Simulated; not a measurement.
# InLi2Au, PBE: a self-consistent calculation at fixed positions

Program: an electronic-structure code (development build), plane waves with its own PAW datasets. The cell is disordered. It was generated, and needn't be a real material.

## Input

Lengths are in Å, energies in eV and positions fractional. Keys for the starting density, mixing and convergence are left out.

```yaml
crystal:
  lattice:
    - [3.987874, -0.283811, 0.242923]
    - [-0.638482, 4.739604, -0.199801]
    - [0.174142, -0.105581, 4.053341]
  atoms:
    - { symbol: In, position: [0.144223, 0.645433, 0.104975] }
    - { symbol: Li, position: [0.565871, 0.173348, 0.026506] }
    - { symbol: Au, position: [0.574264, 0.541892, 0.555867] }
    - { symbol: Li, position: [0.066586, 0.009436, 0.639964] }
kpoints:
  mp_grid: { grid: [5, 4, 5], shift: [0.5, 0.5, 0.5] }
magnetization:
  spin_polarized: false
scf:
  occupations: { method: gaussian, width: 0.2281 }
  lower_state_search: "off"
hamiltonian:
  pseudopotentials: { kind: paw }
  xc: pbe
basis:
  ecutwfc: 420
```

## Result

- Free energy: -19157.5443 eV per cell, -4789.3861 eV per atom (its zero depends on the PAW datasets)
- Energy extrapolated to zero smearing: -19157.5264 eV per cell
- Valence electrons: 38
- k-points at the start of the run: 50
- Spin: not polarised

Electrons near each atom are the smooth valence density's integral over a sphere (radii in Å: In 1.40, Li 1.40, Au 1.40). The spheres may overlap, only waves up to 11 Å⁻¹ are summed, and the values aren't ionic charges.

| Atom | Electrons |
|---|---|
| In 1 | 11.53 |
| Li 2 | 2.75 |
| Au 3 | 17.87 |
| Li 4 | 2.70 |

Long-wave Fourier components of the smooth valence density, as its integral over the cell times exp(-iG·r), in electrons:

| h k l | d, Å | Re | Im |
|---|---|---|---|
| 0 1 0 | 4.678 | -17.7 | 9.84 |
| 0 0 1 | 4.030 | -5.40 | 0.50 |
| 1 0 0 | 3.903 | -7.02 | -0.90 |
| 1 -1 0 | 3.343 | 4.58 | -4.64 |
| 0 1 -1 | 3.137 | 4.40 | 0.21 |
| 0 1 1 | 2.976 | 9.00 | 0.51 |
| 1 0 1 | 2.943 | 5.90 | -13.1 |
| 1 1 0 | 2.740 | 11.1 | 0.47 |
| 1 -1 1 | 2.735 | -16.6 | 10.6 |
| 1 0 -1 | 2.683 | 13.7 | -3.23 |
| 1 -1 -1 | 2.437 | -16.5 | -7.20 |
| 0 2 0 | 2.339 | 6.82 | -11.5 |
| 1 1 1 | 2.302 | 0.25 | 14.2 |
| 1 1 -1 | 2.231 | -11.7 | 9.02 |

This state isn't known to be the ground state.
